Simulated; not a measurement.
# Ca2Ge4, PBEsol: a self-consistent calculation at fixed positions

Program: an electronic-structure code (development build), plane waves with its own PAW datasets. The cell is a known structure type with other elements put in, then strained and with its atoms displaced. It was generated, and needn't be a real material.

## Input

Lengths are in Å, energies in eV and positions fractional. Keys for the starting density, mixing and convergence are left out.

```yaml
crystal:
  lattice:
    - [4.158901, 0.010927, 0.051427]
    - [2.059596, -7.653389, -0.012765]
    - [-0.050504, -0.020797, -4.146658]
  atoms:
    - { symbol: Ca, position: [0.102371, 0.803511, 0.740588] }
    - { symbol: Ca, position: [0.901889, 0.18885, 0.252232] }
    - { symbol: Ge, position: [0.423283, 0.133247, 0.752763] }
    - { symbol: Ge, position: [0.556626, 0.870251, 0.258886] }
    - { symbol: Ge, position: [0.753019, 0.50841, 0.755759] }
    - { symbol: Ge, position: [0.241436, 0.4958, 0.254076] }
kpoints:
  mp_grid: { grid: [5, 3, 4], shift: [0.5, 0.0, 0.5] }
magnetization:
  spin_polarized: false
scf:
  occupations: { method: gaussian, width: 0.0141 }
  lower_state_search: "off"
hamiltonian:
  pseudopotentials: { kind: paw }
  xc: pbesol
basis:
  ecutwfc: 420
```

## Result

- Free energy: -20603.1824 eV per cell, -3433.8637 eV per atom (its zero depends on the PAW datasets)
- Energy extrapolated to zero smearing: -20603.1820 eV per cell
- Valence electrons: 76
- k-points at the start of the run: 30
- Spin: not polarised

Electrons near each atom are the smooth valence density's integral over a sphere (radii in Å: Ca 1.40, Ge 1.40). The spheres may overlap, only waves up to 11 Å⁻¹ are summed, and the values aren't ionic charges.

| Atom | Electrons |
|---|---|
| Ca 1 | 8.59 |
| Ca 2 | 8.58 |
| Ge 3 | 12.78 |
| Ge 4 | 12.78 |
| Ge 5 | 12.65 |
| Ge 6 | 12.65 |

Long-wave Fourier components of the smooth valence density, as its integral over the cell times exp(-iG·r), in electrons:

| h k l | d, Å | Re | Im |
|---|---|---|---|
| 0 1 0 | 7.659 | -2.07 | 0.30 |
| 0 0 1 | 4.146 | -0.84 | 0.00 |
| 1 0 0 | 4.018 | -8.29 | -1.43 |
| 1 1 0 | 4.008 | -10.5 | -0.95 |
| 0 2 0 | 3.829 | 9.79 | -1.03 |
| 0 1 1 | 3.661 | 2.21 | -1.29 |
| 0 1 -1 | 3.631 | -3.34 | -0.38 |
| 1 -1 0 | 3.232 | -9.50 | -0.36 |
| 1 2 0 | 3.216 | -6.89 | -0.39 |
| 1 0 -1 | 2.924 | 4.81 | 0.42 |
| 1 1 -1 | 2.912 | -5.38 | -0.03 |
| 1 1 1 | 2.852 | 5.33 | -0.81 |
| 1 0 1 | 2.848 | -4.74 | 0.52 |
| 0 2 1 | 2.827 | 13.5 | -1.66 |

This state isn't known to be the ground state.
